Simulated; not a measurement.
# NaO2Cu, a composed functional: a self-consistent calculation at fixed positions

Program: an electronic-structure code (development build), plane waves with its own PAW datasets. The cell is a known structure type with other elements put in, at an estimated volume. It was generated, and needn't be a real material.

## Input

Lengths are in Å, energies in eV and positions fractional. Keys for the starting density, mixing and convergence are left out.

```yaml
crystal:
  lattice:
    - [3.13682248, 0.0, 0.0]
    - [-1.56841073, 2.71657114, 0.0]
    - [0.0, -1.8110437, 5.24221338]
  atoms:
    - { symbol: Na, position: [0.0, 0.0, 0.0], spin: 0.0 }
    - { symbol: O, position: [0.234, 0.468, 0.702], spin: 0.0 }
    - { symbol: O, position: [0.766, 0.532, 0.298], spin: 0.0 }
    - { symbol: Cu, position: [0.5, 0.0, 0.5], spin: 1.0 }
kpoints:
  mp_grid: { grid: [7, 7, 4], shift: [0, 0, 0] }
magnetization:
  spin_polarized: true
scf:
  occupations: { method: fermi_dirac }
hamiltonian:
  pseudopotentials: { kind: paw }
  xc: { preset: r2scan0, exx: 0.153 }
basis:
  ecutwfc: 500
```

## Result

- Free energy: -9253.7770 eV per cell, -2313.4443 eV per atom (its zero depends on the PAW datasets)
- Energy extrapolated to zero smearing: -9253.7770 eV per cell
- Valence electrons: 40
- k-points at the start of the run: 60
- Spin: collinear
- Total spin moment of the cell: about 2.0 μB

Electrons near each atom are the smooth valence density's integral over a sphere (radii in Å: Na 1.40, O 0.95, Cu 1.40). The spheres may overlap, only waves up to 11 Å⁻¹ are summed, and the values aren't ionic charges. The spin moments are the program's own, from other spheres that don't overlap.

| Atom | Electrons | Spin moment, μB |
|---|---|---|
| Na 1 | 8.51 | 0.01 |
| O 2 | 5.62 | 0.51 |
| O 3 | 5.62 | 0.51 |
| Cu 4 | 18.61 | 1.01 |

Long-wave Fourier components of the smooth valence density, as its integral over the cell times exp(-iG·r), in electrons:

| h k l | d, Å | Re | Im |
|---|---|---|---|
| 0 0 1 | 5.242 | -12.4 | 0.00 |
| 1 0 0 | 2.677 | -6.40 | 0.00 |
| 0 1 -1 | 2.677 | -6.40 | 0.00 |
| 1 -1 0 | 2.677 | -6.40 | 0.00 |
| 0 0 2 | 2.621 | 13.0 | 0.00 |
| 0 1 0 | 2.568 | 11.7 | 0.00 |
| 1 0 -1 | 2.568 | 11.7 | 0.00 |
| 1 -1 1 | 2.568 | 11.7 | 0.00 |
| 0 1 -2 | 2.235 | 24.4 | 0.00 |
| 1 0 1 | 2.235 | 24.4 | 0.00 |
| 1 -1 -1 | 2.235 | 24.4 | 0.00 |
| 0 1 1 | 2.056 | -3.16 | 0.00 |
| 1 -1 2 | 2.056 | -3.16 | 0.00 |
| 1 0 -2 | 2.056 | -3.16 | 0.00 |

This state isn't known to be the ground state.
